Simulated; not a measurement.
# O3YbNi, r2SCAN: a self-consistent calculation at fixed positions

Program: an electronic-structure code (development build), plane waves with its own PAW datasets. The cell is a known structure type with other elements put in, at an estimated volume. It was generated, and needn't be a real material.

## Input

Lengths are in Å, energies in eV and positions fractional. Keys for the starting density, mixing and convergence are left out.

```yaml
crystal:
  lattice:
    - [3.70565619, 0.0, 0.0]
    - [0.0, 3.70565619, 0.0]
    - [0.0, 0.0, 3.70565619]
  atoms:
    - { symbol: O, position: [0.5, 0.5, 0.0] }
    - { symbol: O, position: [0.0, 0.5, 0.5] }
    - { symbol: O, position: [0.5, 0.0, 0.5] }
    - { symbol: Yb, position: [0.0, 0.0, 0.0] }
    - { symbol: Ni, position: [0.5, 0.5, 0.5] }
kpoints:
  mp_grid: { grid: [5, 5, 5], shift: [0.0, 0.0, 0.0] }
magnetization:
  spin_polarized: false
scf:
  occupations: { method: cold, width: 0.0166 }
  lower_state_search: standard
hamiltonian:
  pseudopotentials: { kind: paw }
  xc: r2scan
basis:
  ecutwfc: 500
```

## Result

- Free energy: -21359.1041 eV per cell, -4271.8208 eV per atom (its zero depends on the PAW datasets)
- Energy extrapolated to zero smearing: -21359.1047 eV per cell
- Valence electrons: 60
- k-points at the start of the run: 10
- Spin: not polarised

Electrons near each atom are the smooth valence density's integral over a sphere (radii in Å: O 0.95, Yb 1.40, Ni 1.38). The spheres may overlap, only waves up to 11 Å⁻¹ are summed, and the values aren't ionic charges.

| Atom | Electrons |
|---|---|
| O 1 | 5.76 |
| O 2 | 5.76 |
| O 3 | 5.76 |
| Yb 4 | 21.87 |
| Ni 5 | 19.37 |

Long-wave Fourier components of the smooth valence density, as its integral over the cell times exp(-iG·r), in electrons:

| h k l | d, Å | Re | Im |
|---|---|---|---|
| 0 0 1 | 3.706 | -1.38 | 0.00 |
| 0 1 0 | 3.706 | -1.38 | 0.00 |
| 1 0 0 | 3.706 | -1.38 | 0.00 |
| 0 1 1 | 2.620 | 23.4 | 0.00 |
| 0 1 -1 | 2.620 | 23.4 | 0.00 |
| 1 0 1 | 2.620 | 23.4 | 0.00 |
| 1 0 -1 | 2.620 | 23.4 | 0.00 |
| 1 1 0 | 2.620 | 23.4 | 0.00 |
| 1 -1 0 | 2.620 | 23.4 | 0.00 |
| 1 1 1 | 2.139 | 11.6 | 0.00 |
| 1 1 -1 | 2.139 | 11.6 | 0.00 |
| 1 -1 1 | 2.139 | 11.6 | 0.00 |
| 1 -1 -1 | 2.139 | 11.6 | 0.00 |
| 0 0 2 | 1.853 | 28.7 | 0.00 |

This state isn't known to be the ground state.
